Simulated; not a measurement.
# Au2Sr2Sb2, r2SCAN: a self-consistent calculation at fixed positions

Program: an electronic-structure code (development build), plane waves with its own PAW datasets. The cell is strained, with displaced atoms. It was generated, and needn't be a real material.

## Input

Lengths are in Å, energies in eV and positions fractional. Keys for the starting density, mixing and convergence are left out.

```yaml
crystal:
  lattice:
    - [2.410093, 4.146641, -0.009135]
    - [-2.419241, 4.151923, 0.007122]
    - [-0.030258, -0.002164, 9.00502]
  atoms:
    - { symbol: Au, position: [0.007269, 0.987828, 0.005251] }
    - { symbol: Au, position: [0.983224, 0.000909, 0.49832] }
    - { symbol: Sr, position: [0.324811, 0.33846, 0.243853] }
    - { symbol: Sr, position: [0.68212, 0.665894, 0.745682] }
    - { symbol: Sb, position: [0.326789, 0.331176, 0.753488] }
    - { symbol: Sb, position: [0.647532, 0.686268, 0.2489] }
kpoints:
  mp_grid: { grid: [4, 4, 2], shift: [0.5, 0.0, 0.5] }
magnetization:
  spin_polarized: false
scf:
  occupations: { method: fermi_dirac, width: 0.1392 }
  lower_state_search: "off"
hamiltonian:
  pseudopotentials: { kind: paw }
  xc: r2scan
basis:
  ecutwfc: 500
```

## Result

- Free energy: -46434.2402 eV per cell, -7739.0400 eV per atom (its zero depends on the PAW datasets)
- Energy extrapolated to zero smearing: -46434.1632 eV per cell
- Valence electrons: 88
- k-points at the start of the run: 16
- Spin: not polarised

Electrons near each atom are the smooth valence density's integral over a sphere (radii in Å: Au 1.40, Sr 1.40, Sb 1.40). The spheres may overlap, only waves up to 11 Å⁻¹ are summed, and the values aren't ionic charges.

| Atom | Electrons |
|---|---|
| Au 1 | 17.67 |
| Au 2 | 17.67 |
| Sr 3 | 8.25 |
| Sr 4 | 8.25 |
| Sb 5 | 13.24 |
| Sb 6 | 13.24 |

Long-wave Fourier components of the smooth valence density, as the integral over the cell of the density times exp(-iG·r), in electrons:

| h k l | d, Å | Re | Im |
|---|---|---|---|
| 0 0 1 | 9.005 | 0.50 | -0.78 |
| 0 0 2 | 4.502 | -6.31 | -1.23 |
| 0 1 0 | 4.178 | 13.1 | 1.66 |
| 1 0 0 | 4.170 | 12.0 | 0.04 |
| 1 1 0 | 4.149 | 10.7 | 1.87 |
| 0 1 1 | 3.798 | 8.75 | -0.82 |
| 1 0 -1 | 3.793 | -7.42 | -3.67 |
| 0 1 -1 | 3.782 | -9.21 | 2.19 |
| 1 0 1 | 3.775 | 7.15 | -1.53 |
| 1 1 -1 | 3.769 | 8.06 | 0.91 |
| 1 1 1 | 3.768 | -8.32 | -1.93 |
| 0 1 2 | 3.071 | 37.2 | -0.01 |
| 1 0 -2 | 3.069 | 37.3 | 1.79 |
| 0 1 -2 | 3.054 | 36.2 | 0.69 |

This state isn't known to be the ground state.
